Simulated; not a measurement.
# O3C2, a composed functional: a self-consistent calculation at fixed positions

Program: an electronic-structure code (development build), plane waves with its own PAW datasets. The system is an isolated atom, molecule or cluster in a periodic box.

## Input

Lengths are in Å, energies in eV and positions fractional. Keys for the starting density, mixing and convergence are left out.

```yaml
crystal:
  lattice:
    - [9.832101, 0.0, 0.0]
    - [0.0, 9.88645, 0.0]
    - [0.0, 0.0, 10.157532]
  atoms:
    - { symbol: O, position: [0.472257546, 0.396589775, 0.386005685] }
    - { symbol: C, position: [0.458768499, 0.509355416, 0.45241891] }
    - { symbol: O, position: [0.398782021, 0.603410225, 0.398516124] }
    - { symbol: C, position: [0.539773773, 0.548386563, 0.579573692] }
    - { symbol: O, position: [0.601217979, 0.4323484, 0.613994315] }
kpoints:
  mp_grid: { grid: [1, 1, 1], shift: [0.0, 0.0, 0.0] }
magnetization:
  spin_polarized: true
scf:
  occupations: { method: fermi_dirac, width: 0.0299 }
hamiltonian:
  pseudopotentials: { kind: paw }
  xc: { exchange: r2scan, correlation: pbe }
total_charge: -1
basis:
  ecutwfc: 500
```

## Result

- Free energy: -2205.3799 eV per cell, -441.0760 eV per atom (its zero depends on the PAW datasets)
- Energy extrapolated to zero smearing: -2205.3799 eV per cell
- Valence electrons: 27
- k-points at the start of the run: 1
- Spin: collinear
- Total spin moment of the cell: about 1.0 μB

Electrons near each atom are the smooth valence density's integral over a sphere (radii in Å: O 0.95, C 1.06). The spheres may overlap, only waves up to 11 Å⁻¹ are summed, and the values aren't ionic charges. The spin moments are the program's own, from other spheres that don't overlap.

| Atom | Electrons | Spin moment, μB |
|---|---|---|
| O 1 | 5.87 | 0.04 |
| C 2 | 5.49 | 0.04 |
| O 3 | 5.99 | 0.04 |
| C 4 | 4.17 | 0.12 |
| O 5 | 5.70 | 0.24 |

Long-wave Fourier components of the smooth valence density, as its integral over the cell times exp(-iG·r), in electrons:

| h k l | d, Å | Re | Im |
|---|---|---|---|
| 0 0 1 | 10.158 | -21.0 | -3.07 |
| 0 1 0 | 9.886 | -22.5 | -1.14 |
| 1 0 0 | 9.832 | -23.1 | -1.16 |
| 0 1 1 | 7.085 | 18.4 | 2.35 |
| 0 1 -1 | 7.085 | 16.7 | -1.35 |
| 1 0 1 | 7.065 | 12.1 | 4.08 |
| 1 0 -1 | 7.065 | 23.8 | -1.88 |
| 1 1 0 | 6.971 | 22.0 | 1.88 |
| 1 -1 0 | 6.971 | 16.4 | -0.85 |
| 1 1 1 | 5.748 | -12.5 | -3.27 |
| 1 1 -1 | 5.748 | -21.9 | 0.68 |
| 1 -1 1 | 5.748 | -7.94 | -1.67 |
| 1 -1 -1 | 5.748 | -17.9 | 1.94 |
| 0 0 2 | 5.079 | 7.26 | 4.55 |

This state isn't known to be the ground state.
